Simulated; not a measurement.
# Lu2Ge2Ag2, r2SCAN: a self-consistent calculation at fixed positions

Program: an electronic-structure code (development build), plane waves with its own PAW datasets. The cell is a crystal's, with a point defect. It was generated, and needn't be a real material.

## Input

Lengths are in Å, energies in eV and positions fractional. Keys for the starting density, mixing and convergence are left out.

```yaml
crystal:
  lattice:
    - [4.376276, -0.005412, -0.001192]
    - [-2.192825, 3.810893, -0.014457]
    - [-0.001937, -0.028247, 7.186512]
  atoms:
    - { symbol: Lu, position: [0.314678, 0.636644, 0.282683] }
    - { symbol: Ge, position: [0.655855, 0.355274, 0.797417] }
    - { symbol: Lu, position: [0.979224, 0.991277, 0.984611] }
    - { symbol: Ge, position: [0.980574, 0.977721, 0.483827] }
    - { symbol: Ag, position: [0.375544, 0.703267, 0.700879] }
    - { symbol: Ag, position: [0.67916, 0.345487, 0.176842] }
kpoints:
  mp_grid: { grid: [5, 5, 3], shift: [0.5, 0.0, 0.0] }
magnetization:
  spin_polarized: false
scf:
  occupations: { method: fermi_dirac }
  lower_state_search: "off"
hamiltonian:
  pseudopotentials: { kind: paw }
  xc: r2scan
basis:
  ecutwfc: 500
```

## Result

- Free energy: -53300.4728 eV per cell, -8883.4121 eV per atom (its zero depends on the PAW datasets)
- Energy extrapolated to zero smearing: -53300.4135 eV per cell
- Valence electrons: 116
- k-points at the start of the run: 38
- Spin: not polarised

Electrons near each atom are the smooth valence density's integral over a sphere (radii in Å: Lu 1.40, Ge 1.40, Ag 1.40). The spheres may overlap, only waves up to 11 Å⁻¹ are summed, and the values aren't ionic charges.

| Atom | Electrons |
|---|---|
| Lu 1 | 23.11 |
| Ge 2 | 13.11 |
| Lu 3 | 22.96 |
| Ge 4 | 12.84 |
| Ag 5 | 18.25 |
| Ag 6 | 18.49 |

Long-wave Fourier components of the smooth valence density, as the integral over the cell of the density times exp(-iG·r), in electrons:

| h k l | d, Å | Re | Im |
|---|---|---|---|
| 0 0 1 | 7.186 | 11.6 | -8.29 |
| 0 1 0 | 3.808 | -1.69 | 10.5 |
| 1 -1 0 | 3.799 | 4.17 | 8.54 |
| 1 0 0 | 3.790 | -0.34 | -1.94 |
| 0 0 2 | 3.593 | -17.3 | -0.06 |
| 0 1 -1 | 3.376 | 7.50 | -24.0 |
| 1 -1 1 | 3.363 | 10.7 | -8.12 |
| 1 0 -1 | 3.359 | 12.5 | 17.2 |
| 0 1 1 | 3.354 | 5.18 | -5.10 |
| 1 -1 -1 | 3.353 | 4.18 | -18.9 |
| 1 0 1 | 3.347 | 3.43 | 13.7 |
| 0 1 -2 | 2.624 | 47.0 | -10.9 |
| 1 -1 2 | 2.615 | 37.3 | 0.80 |
| 1 0 -2 | 2.614 | 38.7 | 2.57 |

This state isn't known to be the ground state.
